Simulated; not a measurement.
# Bi4Pt6S4, revPBE: a self-consistent calculation at fixed positions

Program: an electronic-structure code (development build), plane waves with its own PAW datasets. The cell matches entry 7128637 of the Crystallography Open Database, at 1.011 times its volume per atom.

## Input

Lengths are in Å, energies in eV and positions fractional. Keys for the starting density, mixing and convergence are left out.

```yaml
crystal:
  lattice:
    - [-4.221315, 4.221315, 4.221315]
    - [4.221315, -4.221315, 4.221315]
    - [4.221315, 4.221315, -4.221315]
  atoms:
    - { symbol: Bi, position: [0.5, 0.0, 0.4864] }
    - { symbol: Bi, position: [0.0136, 0.0136, 0.0136] }
    - { symbol: Bi, position: [0.0, 0.4864, 0.5] }
    - { symbol: Bi, position: [0.4864, 0.5, 0.0] }
    - { symbol: Pt, position: [0.25, 0.5367, 0.2867] }
    - { symbol: Pt, position: [0.75, 0.9633, 0.2133] }
    - { symbol: Pt, position: [0.2867, 0.25, 0.5367] }
    - { symbol: Pt, position: [0.2133, 0.75, 0.9633] }
    - { symbol: Pt, position: [0.5367, 0.2867, 0.25] }
    - { symbol: Pt, position: [0.9633, 0.2133, 0.75] }
    - { symbol: S, position: [0.9484, 0.5, 0.0] }
    - { symbol: S, position: [0.0, 0.9484, 0.5] }
    - { symbol: S, position: [0.5516, 0.5516, 0.5516] }
    - { symbol: S, position: [0.5, 0.0, 0.9484] }
kpoints:
  mp_grid: { grid: [3, 3, 3], shift: [0.0, 0.0, 0.0] }
magnetization:
  spin_polarized: false
scf:
  occupations: { method: fermi_dirac }
  lower_state_search: "off"
hamiltonian:
  pseudopotentials: { kind: paw }
  xc: revpbe
basis:
  ecutwfc: 420
```

## Result

- Free energy: -128450.1613 eV per cell, -9175.0115 eV per atom (its zero depends on the PAW datasets)
- Energy extrapolated to zero smearing: -128450.1039 eV per cell
- Valence electrons: 192
- k-points at the start of the run: 4
- Spin: not polarised

Electrons near each atom are the smooth valence density's integral over a sphere (radii in Å: Bi 1.40, Pt 1.40, S 1.32). The spheres may overlap, only waves up to 11 Å⁻¹ are summed, and the values aren't ionic charges.

| Atom | Electrons |
|---|---|
| Bi 1 | 12.77 |
| Bi 2 | 12.77 |
| Bi 3 | 12.77 |
| Bi 4 | 12.77 |
| Pt 5 | 17.12 |
| Pt 6 | 17.12 |
| Pt 7 | 17.12 |
| Pt 8 | 17.12 |
| Pt 9 | 17.12 |
| Pt 10 | 17.12 |
| S 11 | 5.54 |
| S 12 | 5.54 |
| S 13 | 5.54 |
| S 14 | 5.54 |

Long-wave Fourier components of the smooth valence density, as its integral over the cell times exp(-iG·r), in electrons:

| h k l | d, Å | Re | Im |
|---|---|---|---|
| 0 0 1 | 5.970 | 0.00 | -22.4 |
| 0 1 0 | 5.970 | 0.00 | -22.4 |
| 0 1 -1 | 5.970 | 0.00 | 22.4 |
| 1 0 0 | 5.970 | 0.00 | -22.4 |
| 1 0 -1 | 5.970 | 0.00 | -22.4 |
| 1 -1 0 | 5.970 | 0.00 | 22.4 |
| 1 1 -1 | 4.221 | 2.15 | 0.00 |
| 1 -1 1 | 4.221 | 2.15 | 0.00 |
| 1 -1 -1 | 4.221 | 2.15 | 0.00 |
| 0 1 1 | 3.447 | 10.1 | 25.9 |
| 0 1 -2 | 3.447 | 10.1 | 25.9 |
| 1 0 1 | 3.447 | 10.1 | 25.9 |
| 1 0 -2 | 3.447 | -10.1 | -25.9 |
| 1 -2 0 | 3.447 | 10.1 | 25.9 |

This state isn't known to be the ground state.
